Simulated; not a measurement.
# F9Mo3, PBE: a self-consistent calculation at fixed positions

Program: an electronic-structure code (development build), plane waves with its own PAW datasets. The cell is a slab in vacuum. It was generated, and needn't be a real material.

## Input

Lengths are in Å, energies in eV and positions fractional. Keys for the starting density, mixing and convergence are left out.

```yaml
crystal:
  lattice:
    - [3.996588, 0.0, 0.0]
    - [-0.066994, -3.932427, 0.0]
    - [0.0, 0.0, 21.559195]
  atoms:
    - { symbol: F, position: [0.027154, 0.507269, 0.145235] }
    - { symbol: F, position: [0.998508, 0.438186, 0.319991] }
    - { symbol: F, position: [0.096397, 0.472669, 0.506494] }
    - { symbol: F, position: [0.526806, 0.924874, 0.135249] }
    - { symbol: F, position: [0.586869, 0.932698, 0.325422] }
    - { symbol: F, position: [0.650457, 0.947178, 0.494347] }
    - { symbol: F, position: [0.004106, 0.964049, 0.045375] }
    - { symbol: F, position: [0.037281, 0.953075, 0.235016] }
    - { symbol: F, position: [0.132459, 0.927823, 0.410274] }
    - { symbol: Mo, position: [0.013202, 0.001233, 0.133118] }
    - { symbol: Mo, position: [0.052944, 0.938166, 0.323965] }
    - { symbol: Mo, position: [0.088105, 0.958295, 0.510672] }
kpoints:
  mp_grid: { grid: [5, 5, 1], shift: [0.5, 0.5, 0.0] }
magnetization:
  spin_polarized: false
scf:
  occupations: { method: fermi_dirac }
  lower_state_search: "off"
hamiltonian:
  pseudopotentials: { kind: paw }
  xc: pbe
basis:
  ecutwfc: 420
```

## Result

- Free energy: -22139.3773 eV per cell, -1844.9481 eV per atom (its zero depends on the PAW datasets)
- Energy extrapolated to zero smearing: -22139.1089 eV per cell
- Valence electrons: 105
- k-points at the start of the run: 13
- Spin: not polarised

Electrons near each atom are the smooth valence density's integral over a sphere (radii in Å: F 0.96, Mo 1.40). The spheres may overlap, only waves up to 11 Å⁻¹ are summed, and the values aren't ionic charges.

| Atom | Electrons |
|---|---|
| F 1 | 6.77 |
| F 2 | 6.79 |
| F 3 | 6.79 |
| F 4 | 6.75 |
| F 5 | 6.79 |
| F 6 | 6.82 |
| F 7 | 6.67 |
| F 8 | 6.76 |
| F 9 | 6.77 |
| Mo 10 | 12.99 |
| Mo 11 | 13.43 |
| Mo 12 | 13.14 |

Long-wave Fourier components of the smooth valence density, as the integral over the cell of the density times exp(-iG·r), in electrons:

| h k l | d, Å | Re | Im |
|---|---|---|---|
| 0 0 1 | 21.559 | -20.4 | -57.4 |
| 0 0 2 | 10.780 | 8.60 | -5.66 |
| 0 0 3 | 7.186 | -18.3 | -11.5 |
| 0 0 4 | 5.390 | -0.91 | -17.7 |
| 0 0 5 | 4.312 | -37.4 | 25.0 |
| 1 0 0 | 3.996 | 45.2 | -10.4 |
| 0 1 0 | 3.932 | 43.6 | 16.0 |
| 1 0 1 | 3.929 | -8.52 | -18.5 |
| 1 0 -1 | 3.929 | -1.10 | 31.5 |
| 0 1 1 | 3.869 | 3.93 | -27.9 |
| 0 1 -1 | 3.869 | -14.2 | 20.0 |
| 1 0 2 | 3.747 | 4.04 | -7.74 |
| 1 0 -2 | 3.747 | 1.12 | -0.05 |
| 0 1 2 | 3.694 | 4.04 | 0.07 |

This state isn't known to be the ground state.
